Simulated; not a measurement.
# Ni4Ta2, PBEsol: a self-consistent calculation at fixed positions

Program: an electronic-structure code (development build), plane waves with its own PAW datasets. The cell is strained, with displaced atoms. It was generated, and needn't be a real material.

## Input

Lengths are in Å, energies in eV and positions fractional. Keys for the starting density, mixing and convergence are left out.

```yaml
crystal:
  lattice:
    - [-1.53964, 1.576354, 3.898518]
    - [3.190447, -0.079144, 0.075932]
    - [-0.158288, 6.202008, -0.021896]
  atoms:
    - { symbol: Ni, position: [0.67694, 0.372793, 0.848521] }
    - { symbol: Ni, position: [0.605278, 0.305767, 0.36544] }
    - { symbol: Ni, position: [0.316349, 0.633239, 0.621979] }
    - { symbol: Ni, position: [0.293548, 0.641449, 0.171752] }
    - { symbol: Ta, position: [0.06319, 0.920166, 0.963337] }
    - { symbol: Ta, position: [0.951419, 0.008656, 0.536923] }
kpoints:
  mp_grid: { grid: [5, 6, 3], shift: [0.0, 0.5, 0.0] }
magnetization:
  spin_polarized: false
scf:
  occupations: { method: gaussian, width: 0.0136 }
  lower_state_search: "off"
hamiltonian:
  pseudopotentials: { kind: paw }
  xc: pbesol
basis:
  ecutwfc: 420
```

## Result

- Free energy: -42832.5804 eV per cell, -7138.7634 eV per atom (its zero depends on the PAW datasets)
- Energy extrapolated to zero smearing: -42832.5803 eV per cell
- Valence electrons: 98
- k-points at the start of the run: 45
- Spin: not polarised

Electrons near each atom are the smooth valence density's integral over a sphere (radii in Å: Ni 1.38, Ta 1.40). The spheres may overlap, only waves up to 11 Å⁻¹ are summed, and the values aren't ionic charges.

| Atom | Electrons |
|---|---|
| Ni 1 | 18.28 |
| Ni 2 | 18.04 |
| Ni 3 | 18.58 |
| Ni 4 | 17.98 |
| Ta 5 | 11.47 |
| Ta 6 | 11.58 |

Long-wave Fourier components of the smooth valence density, as the integral over the cell of the density times exp(-iG·r), in electrons:

| h k l | d, Å | Re | Im |
|---|---|---|---|
| 0 0 1 | 5.776 | -5.50 | 2.82 |
| 1 0 1 | 3.996 | -0.93 | 5.62 |
| 1 0 0 | 3.938 | -12.9 | -6.31 |
| 0 1 0 | 3.003 | -19.6 | 0.93 |
| 1 -1 0 | 2.905 | -12.0 | -4.98 |
| 0 0 2 | 2.888 | -1.70 | 1.38 |
| 1 0 2 | 2.878 | -25.1 | -6.51 |
| 1 -1 1 | 2.822 | 0.99 | -4.56 |
| 1 0 -1 | 2.814 | 11.8 | -4.96 |
| 0 1 1 | 2.753 | -0.56 | 3.25 |
| 0 1 -1 | 2.584 | -0.64 | 3.79 |
| 1 -1 -1 | 2.416 | -3.30 | -11.5 |
| 1 -1 2 | 2.278 | 53.1 | 0.86 |
| 0 1 2 | 2.167 | 45.6 | 2.81 |

This state isn't known to be the ground state. Spin polarisation was switched off, and a magnetic state may lie much lower.
